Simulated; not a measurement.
# CsO2, a composed functional: a self-consistent calculation at fixed positions

Program: an electronic-structure code (development build), plane waves with its own PAW datasets. The cell matches entry 1537129 of the Crystallography Open Database, at 0.983 times its volume per atom.

## Input

Lengths are in Å, energies in eV and positions fractional. Keys for the starting density, mixing and convergence are left out.

```yaml
crystal:
  lattice:
    - [-2.22591328, 2.22591328, 3.65433608]
    - [2.22591328, -2.22591328, 3.65433608]
    - [2.22591328, 2.22591328, -3.65433608]
  atoms:
    - { symbol: Cs, position: [0.0, 0.0, 0.0] }
    - { symbol: O, position: [0.4189, 0.4189, 0.0] }
    - { symbol: O, position: [0.5811, 0.5811, 0.0] }
kpoints:
  mp_grid: { grid: [3, 3, 3], shift: [0, 0, 0] }
magnetization:
  spin_polarized: false
scf:
  occupations: { method: fermi_dirac, width: 0.1269 }
hamiltonian:
  pseudopotentials: { kind: paw }
  xc:
    exchange: pbe
    correlation: pbe
    exx: { coeff: 0.283, omega: 0.3 }
basis:
  ecutwfc: 420
```

## Result

The hybrid ran on the mesh above. Its free energy and density were then corrected to a 5×5×6 mesh, by adding the change that a PBE run showed between the two meshes.

- Free energy: -6806.6616 eV per cell, -2268.8872 eV per atom (its zero depends on the PAW datasets)
- Valence electrons: 21
- k-points at the start of the run: 6
- Spin: not polarised

Electrons near each atom are the smooth valence density's integral over a sphere (radii in Å: Cs 1.40, O 0.95). The spheres may overlap, only waves up to 11 Å⁻¹ are summed, and the values aren't ionic charges.

| Atom | Electrons |
|---|---|
| Cs 1 | 6.70 |
| O 2 | 6.16 |
| O 3 | 6.16 |

Long-wave Fourier components of the smooth valence density, as its integral over the cell times exp(-iG·r), in electrons:

| h k l | d, Å | Re | Im |
|---|---|---|---|
| 0 1 0 | 3.802 | -4.20 | 0.00 |
| 0 1 -1 | 3.802 | -4.20 | 0.00 |
| 1 0 0 | 3.802 | -4.20 | 0.00 |
| 1 0 -1 | 3.802 | -4.20 | 0.00 |
| 1 1 -1 | 3.654 | 9.02 | 0.00 |
| 0 0 1 | 3.148 | 12.3 | 0.00 |
| 1 -1 0 | 3.148 | 12.3 | 0.00 |
| 0 2 -1 | 2.385 | 5.22 | 0.00 |
| 1 1 0 | 2.385 | 5.22 | 0.00 |
| 1 1 -2 | 2.385 | 5.22 | 0.00 |
| 2 0 -1 | 2.385 | 5.22 | 0.00 |
| 1 -1 1 | 2.226 | 7.74 | 0.00 |
| 1 -1 -1 | 2.226 | 7.74 | 0.00 |
| 1 2 -2 | 2.137 | 1.05 | 0.00 |

A later search on this cell and these settings reached a state 58 meV per atom lower, so the state above isn't the ground state.
